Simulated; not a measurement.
# O10RbNb3Sr2, a composed functional: a self-consistent calculation at fixed positions

Program: an electronic-structure code (development build), plane waves with its own PAW datasets. The cell matches entry 1526803 of the Crystallography Open Database, at 1.000 times its volume per atom.

## Input

Lengths are in Å, energies in eV and positions fractional. Keys for the starting density, mixing and convergence are left out.

```yaml
crystal:
  lattice:
    - [3.8944, 0.0, 0.0]
    - [0.0, 3.8944, 0.0]
    - [0.0, 0.0, 15.271]
  atoms:
    - { symbol: O, position: [0.0, 0.5, 0.265] }
    - { symbol: O, position: [0.5, 0.0, 0.265] }
    - { symbol: O, position: [0.0, 0.5, 0.735] }
    - { symbol: O, position: [0.5, 0.0, 0.735] }
    - { symbol: O, position: [0.0, 0.0, 0.4] }
    - { symbol: O, position: [0.0, 0.0, 0.6] }
    - { symbol: Rb, position: [0.5, 0.5, 0.5] }
    - { symbol: O, position: [0.0, 0.5, 0.0] }
    - { symbol: O, position: [0.5, 0.0, 0.0] }
    - { symbol: Nb, position: [0.0, 0.0, 0.0], spin: 1.0 }
    - { symbol: Nb, position: [0.0, 0.0, 0.2887], spin: 1.0 }
    - { symbol: Nb, position: [0.0, 0.0, 0.7113], spin: 1.0 }
    - { symbol: Sr, position: [0.5, 0.5, 0.1461] }
    - { symbol: Sr, position: [0.5, 0.5, 0.8539] }
    - { symbol: O, position: [0.0, 0.0, 0.129] }
    - { symbol: O, position: [0.0, 0.0, 0.871] }
kpoints:
  mp_grid: { grid: [5, 5, 2], shift: [0.0, 0.0, 0.5] }
magnetization:
  spin_polarized: true
scf:
  occupations: { method: gaussian, width: 0.0445 }
hamiltonian:
  pseudopotentials: { kind: paw }
  xc: { exchange: rpw86, correlation: pbe }
basis:
  ecutwfc: 420
```

## Result

- Free energy: -29996.7276 eV per cell, -1874.7955 eV per atom (its zero depends on the PAW datasets)
- Energy extrapolated to zero smearing: -29996.7276 eV per cell
- Valence electrons: 128
- k-points at the start of the run: 6
- Spin: collinear, with every site's spin moment under 0.01 μB

Electrons near each atom are the smooth valence density's integral over a sphere (radii in Å: O 0.95, Rb 1.40, Nb 1.40, Sr 1.40). The spheres may overlap, only waves up to 11 Å⁻¹ are summed, and the values aren't ionic charges.

| Atom | Electrons |
|---|---|
| O 1 | 5.81 |
| O 2 | 5.81 |
| O 3 | 5.81 |
| O 4 | 5.81 |
| O 5 | 5.81 |
| O 6 | 5.81 |
| Rb 7 | 7.43 |
| O 8 | 5.84 |
| O 9 | 5.84 |
| Nb 10 | 12.32 |
| Nb 11 | 12.52 |
| Nb 12 | 12.52 |
| Sr 13 | 8.05 |
| Sr 14 | 8.05 |
| O 15 | 5.73 |
| O 16 | 5.73 |

Long-wave Fourier components of the smooth valence density, as its integral over the cell times exp(-iG·r), in electrons:

| h k l | d, Å | Re | Im |
|---|---|---|---|
| 0 0 1 | 15.271 | 17.7 | 0.00 |
| 0 0 2 | 7.636 | -13.8 | 0.00 |
| 0 0 3 | 5.090 | 15.2 | 0.00 |
| 0 1 0 | 3.894 | 28.3 | 0.00 |
| 1 0 0 | 3.894 | 28.3 | 0.00 |
| 0 0 4 | 3.818 | 23.3 | 0.00 |
| 0 1 1 | 3.774 | 1.22 | 0.00 |
| 0 1 -1 | 3.774 | 1.22 | 0.00 |
| 1 0 1 | 3.774 | 1.22 | 0.00 |
| 1 0 -1 | 3.774 | 1.22 | 0.00 |
| 0 1 2 | 3.469 | -5.30 | 0.00 |
| 0 1 -2 | 3.469 | -5.30 | 0.00 |
| 1 0 2 | 3.469 | -5.30 | 0.00 |
| 1 0 -2 | 3.469 | -5.30 | 0.00 |

This state isn't known to be the ground state.
